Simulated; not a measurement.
# O6TaYSr2, a composed functional: a self-consistent calculation at fixed positions

Program: an electronic-structure code (development build), plane waves with its own PAW datasets. The cell is a known structure type with other elements put in, then strained and with its atoms displaced. It was generated, and needn't be a real material.

## Input

Lengths are in Å, energies in eV and positions fractional. Keys for the starting density, mixing and convergence are left out.

```yaml
crystal:
  lattice:
    - [0.071922, 5.683544, 0.043647]
    - [5.686647, 0.071922, 0.056472]
    - [2.839235, 2.846779, -3.995504]
  atoms:
    - { symbol: O, position: [0.283831, 0.24268, 0.005613] }
    - { symbol: O, position: [0.235342, 0.722453, 0.003486] }
    - { symbol: O, position: [0.719507, 0.75649, 0.006142] }
    - { symbol: O, position: [0.756282, 0.272568, 0.002721] }
    - { symbol: Ta, position: [0.503861, 0.499508, 0.001614] }
    - { symbol: O, position: [0.266275, 0.270879, 0.456735] }
    - { symbol: O, position: [0.721992, 0.736838, 0.535336] }
    - { symbol: "Y", position: [0.999232, 0.999928, 0.009219] }
    - { symbol: Sr, position: [0.752262, 0.249343, 0.504627] }
    - { symbol: Sr, position: [0.251511, 0.750831, 0.498302] }
kpoints:
  mp_grid: { grid: [2, 2, 3], shift: [0, 0, 0] }
magnetization:
  spin_polarized: false
scf:
  occupations: { method: fermi_dirac, width: 0.0404 }
hamiltonian:
  pseudopotentials: { kind: paw }
  xc: { preset: r2scan0, exx: 0.093 }
basis:
  ecutwfc: 500
```

## Result

The hybrid ran on the mesh above. Its free energy and density were then corrected to a 4×4×5 mesh, by adding the change that an r2SCAN run showed between the two meshes.

- Free energy: -24340.4027 eV per cell, -2434.0403 eV per atom (its zero depends on the PAW datasets)
- Valence electrons: 80
- k-points at the start of the run: 8
- Spin: not polarised

Electrons near each atom are the smooth valence density's integral over a sphere (radii in Å: O 0.95, Ta 1.40, Y 1.40, Sr 1.40). The spheres may overlap, only waves up to 11 Å⁻¹ are summed, and the values aren't ionic charges.

| Atom | Electrons |
|---|---|
| O 1 | 5.86 |
| O 2 | 5.87 |
| O 3 | 5.84 |
| O 4 | 5.89 |
| Ta 5 | 12.65 |
| O 6 | 5.88 |
| O 7 | 5.88 |
| Y 8 | 9.60 |
| Sr 9 | 7.99 |
| Sr 10 | 8.00 |

Long-wave Fourier components of the smooth valence density, as its integral over the cell times exp(-iG·r), in electrons:

| h k l | d, Å | Re | Im |
|---|---|---|---|
| 0 1 0 | 4.694 | -3.89 | 0.00 |
| 1 0 0 | 4.683 | -4.50 | 0.23 |
| 1 0 1 | 4.617 | -4.48 | -0.06 |
| 0 1 1 | 4.609 | -4.04 | -0.37 |
| 1 1 1 | 4.070 | 13.6 | 0.75 |
| 0 0 1 | 4.045 | 14.0 | -1.24 |
| 1 -1 0 | 3.969 | 13.3 | 0.34 |
| 1 1 0 | 2.905 | 11.4 | 0.11 |
| 0 2 1 | 2.842 | 11.3 | -0.43 |
| 2 0 1 | 2.841 | 11.6 | 0.17 |
| 1 -1 1 | 2.837 | 10.8 | -1.78 |
| 1 1 2 | 2.834 | 11.0 | -0.87 |
| 1 -1 -1 | 2.828 | 10.8 | -0.19 |
| 1 2 1 | 2.465 | -3.64 | -0.24 |

This state isn't known to be the ground state.
